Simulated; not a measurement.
# Sr2Se2Bi2, a composed functional: a self-consistent calculation at fixed positions

Program: an electronic-structure code (development build), plane waves with its own PAW datasets. The cell is a known structure type with other elements put in, at an estimated volume, with no exact symmetry. It was generated, and needn't be a real material.

## Input

Lengths are in Å, energies in eV and positions fractional. Keys for the starting density, mixing and convergence are left out.

```yaml
crystal:
  lattice:
    - [2.54211543, 4.3069713, -0.0276697]
    - [-2.52291965, 4.29588917, -0.03697657]
    - [0.01684047, -0.06754049, 9.08912149]
  atoms:
    - { symbol: Sr, position: [0.342799, 0.262949, 0.247648] }
    - { symbol: Sr, position: [0.714397, 0.670608, 0.762062] }
    - { symbol: Se, position: [0.974625, 0.009562, 0.99705] }
    - { symbol: Se, position: [0.970493, 0.026051, 0.486009] }
    - { symbol: Bi, position: [0.359234, 0.35841, 0.734076] }
    - { symbol: Bi, position: [0.632687, 0.619599, 0.248788] }
kpoints:
  mp_grid: { grid: [4, 4, 2], shift: [0.0, 0.5, 0.0] }
magnetization:
  spin_polarized: false
scf:
  occupations: { method: fermi_dirac }
  lower_state_search: "off"
hamiltonian:
  pseudopotentials: { kind: paw }
  xc:
    exchange: { pbe: { weight: 1.0, kappa: 0.734, mu: 0.2718 } }
    correlation: lyp
basis:
  ecutwfc: 420
```

## Result

- Free energy: -43062.2233 eV per cell, -7177.0372 eV per atom (its zero depends on the PAW datasets)
- Energy extrapolated to zero smearing: -43062.1350 eV per cell
- Valence electrons: 82
- k-points at the start of the run: 16
- Spin: not polarised

Electrons near each atom are the smooth valence density's integral over a sphere (radii in Å: Sr 1.40, Se 1.40, Bi 1.40). The spheres may overlap, only waves up to 11 Å⁻¹ are summed, and the values aren't ionic charges.

| Atom | Electrons |
|---|---|
| Sr 1 | 8.19 |
| Sr 2 | 8.18 |
| Se 3 | 14.80 |
| Se 4 | 14.75 |
| Bi 5 | 12.99 |
| Bi 6 | 12.98 |

Long-wave Fourier components of the smooth valence density, as its integral over the cell times exp(-iG·r), in electrons:

| h k l | d, Å | Re | Im |
|---|---|---|---|
| 0 0 1 | 9.088 | -0.40 | -1.14 |
| 0 0 2 | 4.544 | -8.86 | 1.29 |
| 1 0 0 | 4.373 | 6.90 | 5.05 |
| 0 1 0 | 4.356 | 7.91 | -4.71 |
| 1 1 0 | 4.301 | 14.0 | 1.11 |
| 1 0 -1 | 3.947 | -4.00 | -0.66 |
| 0 1 -1 | 3.945 | -2.71 | 4.65 |
| 1 0 1 | 3.934 | 5.13 | 2.47 |
| 0 1 1 | 3.912 | 3.85 | 0.23 |
| 1 1 -1 | 3.910 | 11.9 | 2.20 |
| 1 1 1 | 3.865 | -12.3 | -2.80 |
| 0 1 -2 | 3.162 | 37.8 | -4.40 |
| 1 0 -2 | 3.158 | 39.1 | -0.02 |
| 1 1 -2 | 3.147 | 29.5 | -0.40 |

This state isn't known to be the ground state.
